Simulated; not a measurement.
# CeHg3, PBE: a self-consistent calculation at fixed positions

Program: an electronic-structure code (development build), plane waves with its own PAW datasets. The cell is a known structure type with other elements put in, then strained and with its atoms displaced. It was generated, and needn't be a real material.

## Input

Lengths are in Å, energies in eV and positions fractional. Keys for the starting density, mixing and convergence are left out.

```yaml
crystal:
  lattice:
    - [4.674064, -0.005502, 0.017788]
    - [-0.005502, 4.649148, -0.054835]
    - [0.017788, -0.054835, 4.612204]
  atoms:
    - { symbol: Ce, position: [0.006836, 0.032327, 0.066541] }
    - { symbol: Hg, position: [0.98221, 0.538502, 0.46322] }
    - { symbol: Hg, position: [0.465059, 0.958808, 0.499776] }
    - { symbol: Hg, position: [0.443487, 0.507891, 0.093855] }
kpoints:
  mp_grid: { grid: [4, 4, 4], shift: [0.5, 0.5, 0.5] }
magnetization:
  spin_polarized: false
scf:
  occupations: { method: fermi_dirac }
  lower_state_search: "off"
hamiltonian:
  pseudopotentials: { kind: paw }
  xc: pbe
basis:
  ecutwfc: 420
```

## Result

- Free energy: -48016.0685 eV per cell, -12004.0171 eV per atom (its zero depends on the PAW datasets)
- Energy extrapolated to zero smearing: -48015.9025 eV per cell
- Valence electrons: 72
- k-points at the start of the run: 32
- Spin: not polarised

Electrons near each atom are the smooth valence density's integral over a sphere (radii in Å: Ce 1.40, Hg 1.40). The spheres may overlap, only waves up to 11 Å⁻¹ are summed, and the values aren't ionic charges.

| Atom | Electrons |
|---|---|
| Ce 1 | 9.37 |
| Hg 2 | 18.71 |
| Hg 3 | 18.67 |
| Hg 4 | 18.71 |

Long-wave Fourier components of the smooth valence density, as its integral over the cell times exp(-iG·r), in electrons:

| h k l | d, Å | Re | Im |
|---|---|---|---|
| 1 0 0 | 4.674 | -7.21 | -7.74 |
| 0 1 0 | 4.648 | -8.70 | 7.24 |
| 0 0 1 | 4.611 | -11.5 | -15.9 |
| 0 1 -1 | 3.313 | -7.46 | -15.3 |
| 1 -1 0 | 3.300 | -8.49 | 1.95 |
| 1 0 1 | 3.295 | -7.95 | -0.90 |
| 1 1 0 | 3.292 | -7.35 | -1.68 |
| 1 0 -1 | 3.270 | -3.24 | -4.40 |
| 0 1 1 | 3.236 | -6.10 | 1.34 |
| 1 -1 1 | 2.712 | 35.7 | 2.84 |
| 1 1 -1 | 2.694 | 31.3 | 10.6 |
| 1 1 1 | 2.665 | 34.6 | 0.98 |
| 1 -1 -1 | 2.656 | 31.2 | 12.2 |
| 2 0 0 | 2.337 | 28.1 | 12.3 |

This state isn't known to be the ground state.
